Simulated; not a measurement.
# C, r2SCAN: a self-consistent calculation at fixed positions

Program: an electronic-structure code (development build), plane waves with its own PAW datasets. The system is an isolated atom, molecule or cluster in a periodic box.

## Input

Lengths are in Å, energies in eV and positions fractional. Keys for the starting density, mixing and convergence are left out.

```yaml
crystal:
  lattice:
    - [11.004309, 0.0, 0.0]
    - [0.0, 10.833599, 0.0]
    - [0.0, 0.0, 10.755014]
  atoms:
    - { symbol: C, position: [0.5, 0.5, 0.5], spin: 2.0 }
kpoints:
  mp_grid: { grid: [1, 1, 1], shift: [0.0, 0.0, 0.0] }
magnetization:
  spin_polarized: true
scf:
  occupations: { method: gaussian, width: 0.0237 }
hamiltonian:
  pseudopotentials: { kind: paw }
  xc: r2scan
basis:
  ecutwfc: 500
```

## Result

- Free energy: -244.0543 eV per cell, -244.0543 eV per atom (its zero depends on the PAW datasets)
- Energy extrapolated to zero smearing: -244.0543 eV per cell
- Valence electrons: 4
- k-points at the start of the run: 1
- Spin: collinear
- Total spin moment of the cell: about 2.0 μB

Electrons near each atom are the smooth valence density's integral over a sphere (radii in Å: C 1.06). The spheres may overlap, only waves up to 11 Å⁻¹ are summed, and the values aren't ionic charges. The spin moments are the program's own, from other spheres that don't overlap.

| Atom | Electrons | Spin moment, μB |
|---|---|---|
| C 1 | 2.90 | 2.00 |

Long-wave Fourier components of the smooth valence density, as its integral over the cell times exp(-iG·r), in electrons:

| h k l | d, Å | Re | Im |
|---|---|---|---|
| 1 0 0 | 11.004 | -3.78 | 0.00 |
| 0 1 0 | 10.834 | -3.84 | 0.00 |
| 0 0 1 | 10.755 | -3.77 | 0.00 |
| 1 1 0 | 7.720 | 3.63 | 0.00 |
| 1 -1 0 | 7.720 | 3.63 | 0.00 |
| 1 0 1 | 7.692 | 3.56 | 0.00 |
| 1 0 -1 | 7.692 | 3.56 | 0.00 |
| 0 1 1 | 7.633 | 3.62 | 0.00 |
| 0 1 -1 | 7.633 | 3.62 | 0.00 |
| 1 1 1 | 6.272 | -3.42 | 0.00 |
| 1 1 -1 | 6.272 | -3.42 | 0.00 |
| 1 -1 1 | 6.272 | -3.42 | 0.00 |
| 1 -1 -1 | 6.272 | -3.42 | 0.00 |
| 2 0 0 | 5.502 | 3.20 | 0.00 |

This state isn't known to be the ground state.
